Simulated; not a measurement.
# BTe, a composed functional: a self-consistent calculation at fixed positions

Program: an electronic-structure code (development build), plane waves with its own PAW datasets. The cell is a known structure type with other elements put in, at an estimated volume. It was generated, and needn't be a real material.

## Input

Lengths are in Å, energies in eV and positions fractional. Keys for the starting density, mixing and convergence are left out.

```yaml
crystal:
  lattice:
    - [0.0, 2.755586, 2.755586]
    - [2.755586, 0.0, 2.755586]
    - [2.755586, 2.755586, 0.0]
  atoms:
    - { symbol: B, position: [0.0, 0.0, 0.0] }
    - { symbol: Te, position: [0.25, 0.25, 0.25] }
kpoints:
  mp_grid: { grid: [6, 6, 6], shift: [0.0, 0.0, 0.0] }
magnetization:
  spin_polarized: false
scf:
  occupations: { method: fermi_dirac, width: 0.1036 }
  lower_state_search: "off"
hamiltonian:
  pseudopotentials: { kind: paw }
  xc:
    exchange: { pbe: { weight: 1.0, kappa: 0.691, mu: 0.1835 } }
    correlation: pbesol
basis:
  ecutwfc: 420
```

## Result

- Free energy: -7108.2931 eV per cell, -3554.1465 eV per atom (its zero depends on the PAW datasets)
- Energy extrapolated to zero smearing: -7108.2608 eV per cell
- Valence electrons: 19
- k-points at the start of the run: 16
- Spin: not polarised

Electrons near each atom are the smooth valence density's integral over a sphere (radii in Å: B 1.15, Te 1.40). The spheres may overlap, only waves up to 11 Å⁻¹ are summed, and the values aren't ionic charges.

| Atom | Electrons |
|---|---|
| B 1 | 2.55 |
| Te 2 | 14.14 |

Long-wave Fourier components of the smooth valence density, as its integral over the cell times exp(-iG·r), in electrons:

| h k l | d, Å | Re | Im |
|---|---|---|---|
| 0 0 1 | 3.182 | 1.47 | -9.79 |
| 0 1 0 | 3.182 | 1.47 | -9.79 |
| 1 0 0 | 3.182 | 1.47 | -9.79 |
| 1 1 1 | 3.182 | 1.47 | 9.79 |
| 0 1 1 | 2.756 | -7.52 | 0.00 |
| 1 0 1 | 2.756 | -7.52 | 0.00 |
| 1 1 0 | 2.756 | -7.52 | 0.00 |
| 0 1 -1 | 1.948 | 6.18 | 0.00 |
| 1 0 -1 | 1.948 | 6.18 | 0.00 |
| 1 1 2 | 1.948 | 6.18 | 0.00 |
| 1 2 1 | 1.948 | 6.18 | 0.00 |
| 1 -1 0 | 1.948 | 6.18 | 0.00 |
| 2 1 1 | 1.948 | 6.18 | 0.00 |
| 0 1 2 | 1.662 | 0.09 | 4.54 |

This state isn't known to be the ground state.
